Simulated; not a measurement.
# BaBr, r2SCAN: a self-consistent calculation at fixed positions

Program: an electronic-structure code (development build), plane waves with its own PAW datasets. The cell is a known structure type with other elements put in, at an estimated volume. It was generated, and needn't be a real material.

## Input

Lengths are in Å, energies in eV and positions fractional. Keys for the starting density, mixing and convergence are left out.

```yaml
crystal:
  lattice:
    - [0.0, 3.279038, 3.279038]
    - [3.279038, 0.0, 3.279038]
    - [3.279038, 3.279038, 0.0]
  atoms:
    - { symbol: Ba, position: [0.0, 0.0, 0.0] }
    - { symbol: Br, position: [0.5, 0.5, 0.5] }
kpoints:
  mp_grid: { grid: [5, 5, 5], shift: [0.0, 0.0, 0.0] }
magnetization:
  spin_polarized: false
scf:
  occupations: { method: fermi_dirac }
  lower_state_search: "off"
hamiltonian:
  pseudopotentials: { kind: paw }
  xc: r2scan
basis:
  ecutwfc: 500
```

## Result

- Free energy: -8760.9428 eV per cell, -4380.4714 eV per atom (its zero depends on the PAW datasets)
- Energy extrapolated to zero smearing: -8760.9224 eV per cell
- Valence electrons: 17
- k-points at the start of the run: 10
- Spin: not polarised

Electrons near each atom are the smooth valence density's integral over a sphere (radii in Å: Ba 1.40, Br 1.40). The spheres may overlap, only waves up to 11 Å⁻¹ are summed, and the values aren't ionic charges.

| Atom | Electrons |
|---|---|
| Ba 1 | 7.41 |
| Br 2 | 6.17 |

Long-wave Fourier components of the smooth valence density, as its integral over the cell times exp(-iG·r), in electrons:

| h k l | d, Å | Re | Im |
|---|---|---|---|
| 0 1 0 | 3.786 | 0.81 | 0.00 |
| 1 0 0 | 3.786 | 0.81 | 0.00 |
| 0 0 1 | 3.786 | 0.81 | 0.00 |
| 1 1 1 | 3.786 | 0.81 | 0.00 |
| 1 1 0 | 3.279 | 7.29 | 0.00 |
| 0 1 1 | 3.279 | 7.29 | 0.00 |
| 1 0 1 | 3.279 | 7.29 | 0.00 |
| 1 -1 0 | 2.319 | 3.27 | 0.00 |
| 0 1 -1 | 2.319 | 3.27 | 0.00 |
| 1 0 -1 | 2.319 | 3.27 | 0.00 |
| 1 2 1 | 2.319 | 3.27 | 0.00 |
| 2 1 1 | 2.319 | 3.27 | 0.00 |
| 1 1 2 | 2.319 | 3.27 | 0.00 |
| 0 2 1 | 1.977 | 0.20 | 0.00 |

This state isn't known to be the ground state.
